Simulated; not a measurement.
# Pt6N2P, a composed functional: a self-consistent calculation at fixed positions

Program: an electronic-structure code (development build), plane waves with its own PAW datasets. The cell is a crystal's, with a point defect. It was generated, and needn't be a real material.

## Input

Lengths are in Å, energies in eV and positions fractional. Keys for the starting density, mixing and convergence are left out.

```yaml
crystal:
  lattice:
    - [5.096119, -0.057635, -0.064271]
    - [-0.057635, 5.206864, 0.033557]
    - [-0.06065, 0.031667, 5.019596]
  atoms:
    - { symbol: Pt, position: [0.987728, 0.500045, 0.141576] }
    - { symbol: Pt, position: [0.512283, 0.008495, 0.859805] }
    - { symbol: Pt, position: [0.261477, 0.247762, 0.495125] }
    - { symbol: Pt, position: [0.257741, 0.743383, 0.499395] }
    - { symbol: Pt, position: [0.760737, 0.747392, 0.474791] }
    - { symbol: Pt, position: [0.756239, 0.277837, 0.486488] }
    - { symbol: "N", position: [0.972356, 0.007763, 0.990563] }
    - { symbol: "N", position: [0.501887, 0.484922, 0.987024] }
    - { symbol: P, position: [0.013556, 0.474996, 0.722997] }
kpoints:
  mp_grid: { grid: [4, 4, 4], shift: [0.0, 0.0, 0.0] }
magnetization:
  spin_polarized: false
scf:
  occupations: { method: cold, width: 0.0115 }
  lower_state_search: "off"
hamiltonian:
  pseudopotentials: { kind: paw }
  xc: { exchange: r2scan, correlation: pbesol }
total_charge: -1
basis:
  ecutwfc: 500
```

## Result

- Free energy: -76805.0316 eV per cell, -8533.8924 eV per atom (its zero depends on the PAW datasets)
- Energy extrapolated to zero smearing: -76805.0315 eV per cell
- Valence electrons: 124
- k-points at the start of the run: 36
- Spin: not polarised

Electrons near each atom are the smooth valence density's integral over a sphere (radii in Å: Pt 1.40, N 1.02, P 1.39). The spheres may overlap, only waves up to 11 Å⁻¹ are summed, and the values aren't ionic charges.

| Atom | Electrons |
|---|---|
| Pt 1 | 17.56 |
| Pt 2 | 16.95 |
| Pt 3 | 17.64 |
| Pt 4 | 17.59 |
| Pt 5 | 17.55 |
| Pt 6 | 17.86 |
| N 7 | 4.34 |
| N 8 | 4.34 |
| P 9 | 6.98 |

Long-wave Fourier components of the smooth valence density, as its integral over the cell times exp(-iG·r), in electrons:

| h k l | d, Å | Re | Im |
|---|---|---|---|
| 0 1 0 | 5.206 | -6.76 | -1.71 |
| 1 0 0 | 5.094 | 3.19 | 2.79 |
| 0 0 1 | 5.018 | -32.3 | -0.12 |
| 1 -1 0 | 3.682 | -20.0 | -2.39 |
| 0 1 1 | 3.635 | 4.84 | 16.3 |
| 1 0 -1 | 3.619 | -3.17 | 19.4 |
| 1 1 0 | 3.601 | -19.9 | -0.16 |
| 0 1 -1 | 3.591 | 1.71 | -18.2 |
| 1 0 1 | 3.532 | 2.33 | -15.0 |
| 1 -1 -1 | 3.007 | -5.39 | 4.62 |
| 1 1 -1 | 2.938 | -4.83 | 2.35 |
| 1 -1 1 | 2.932 | -8.25 | -0.07 |
| 1 1 1 | 2.914 | -8.23 | 2.19 |
| 0 2 0 | 2.603 | -11.4 | 1.50 |

This state isn't known to be the ground state.
